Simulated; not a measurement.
# CdCo3NPb2Ag2Cl2O2, r2SCAN: a self-consistent calculation at fixed positions

Program: an electronic-structure code (development build), plane waves with its own PAW datasets. The cell is a stack of two films. It was generated, and needn't be a real material.

## Input

Lengths are in Å, energies in eV and positions fractional. Keys for the starting density, mixing and convergence are left out.

```yaml
crystal:
  lattice:
    - [3.904766, -0.013062, 0.025705]
    - [0.013062, -3.871289, 0.016755]
    - [0.101121, -0.065912, 15.315878]
  atoms:
    - { symbol: Cd, position: [0.391107, 0.701296, 0.193568] }
    - { symbol: Co, position: [0.933205, 0.131648, 0.189338] }
    - { symbol: Co, position: [0.913734, 0.643959, 0.049546] }
    - { symbol: Co, position: [0.426705, 0.162785, 0.055093] }
    - { symbol: "N", position: [0.889092, 0.18539, 0.072072] }
    - { symbol: Pb, position: [0.543652, 0.690736, 0.349265] }
    - { symbol: Pb, position: [0.042636, 0.209789, 0.515685] }
    - { symbol: Ag, position: [0.527703, 0.656025, 0.695003] }
    - { symbol: Ag, position: [0.074196, 0.229136, 0.889067] }
    - { symbol: Cl, position: [0.602003, 0.735421, 0.857123] }
    - { symbol: Cl, position: [0.0857, 0.149696, 0.725596] }
    - { symbol: O, position: [0.525632, 0.220974, 0.426997] }
    - { symbol: O, position: [0.060424, 0.716111, 0.428402] }
kpoints:
  mp_grid: { grid: [5, 5, 2], shift: [0.5, 0.0, 0.5] }
magnetization:
  spin_polarized: false
scf:
  occupations: { method: fermi_dirac, width: 0.0391 }
  lower_state_search: "off"
hamiltonian:
  pseudopotentials: { kind: paw }
  xc: r2scan
basis:
  ecutwfc: 500
```

## Result

- Free energy: -66396.9461 eV per cell, -5107.4574 eV per atom (its zero depends on the PAW datasets)
- Energy extrapolated to zero smearing: -66396.9232 eV per cell
- Valence electrons: 168
- k-points at the start of the run: 25
- Spin: not polarised

Electrons near each atom are the smooth valence density's integral over a sphere (radii in Å: Cd 1.40, Co 1.39, N 1.02, Pb 1.40, Ag 1.40, Cl 1.28, O 0.95). The spheres may overlap, only waves up to 11 Å⁻¹ are summed, and the values aren't ionic charges.

| Atom | Electrons |
|---|---|
| Cd 1 | 18.99 |
| Co 2 | 16.81 |
| Co 3 | 16.77 |
| Co 4 | 16.79 |
| N 5 | 5.06 |
| Pb 6 | 12.12 |
| Pb 7 | 11.92 |
| Ag 8 | 17.90 |
| Ag 9 | 17.91 |
| Cl 10 | 6.25 |
| Cl 11 | 6.27 |
| O 12 | 5.67 |
| O 13 | 5.66 |

Long-wave Fourier components of the smooth valence density, as its integral over the cell times exp(-iG·r), in electrons:

| h k l | d, Å | Re | Im |
|---|---|---|---|
| 0 0 1 | 15.315 | 28.3 | -20.3 |
| 0 0 2 | 7.657 | -0.02 | -17.7 |
| 0 0 3 | 5.105 | -10.2 | -22.4 |
| 1 0 0 | 3.904 | 1.88 | -5.35 |
| 0 1 0 | 3.871 | -0.15 | -1.94 |
| 0 0 4 | 3.829 | -3.64 | 19.4 |
| 1 0 1 | 3.795 | 12.4 | 2.86 |
| 1 0 -1 | 3.772 | 10.2 | -2.66 |
| 0 1 1 | 3.761 | 12.9 | -16.4 |
| 0 1 -1 | 3.745 | -2.56 | -4.49 |
| 1 0 2 | 3.497 | 24.9 | 4.95 |
| 0 1 2 | 3.467 | 8.32 | -27.6 |
| 1 0 -2 | 3.460 | 19.6 | -3.92 |
| 0 1 -2 | 3.443 | -1.84 | -23.3 |

This state isn't known to be the ground state.
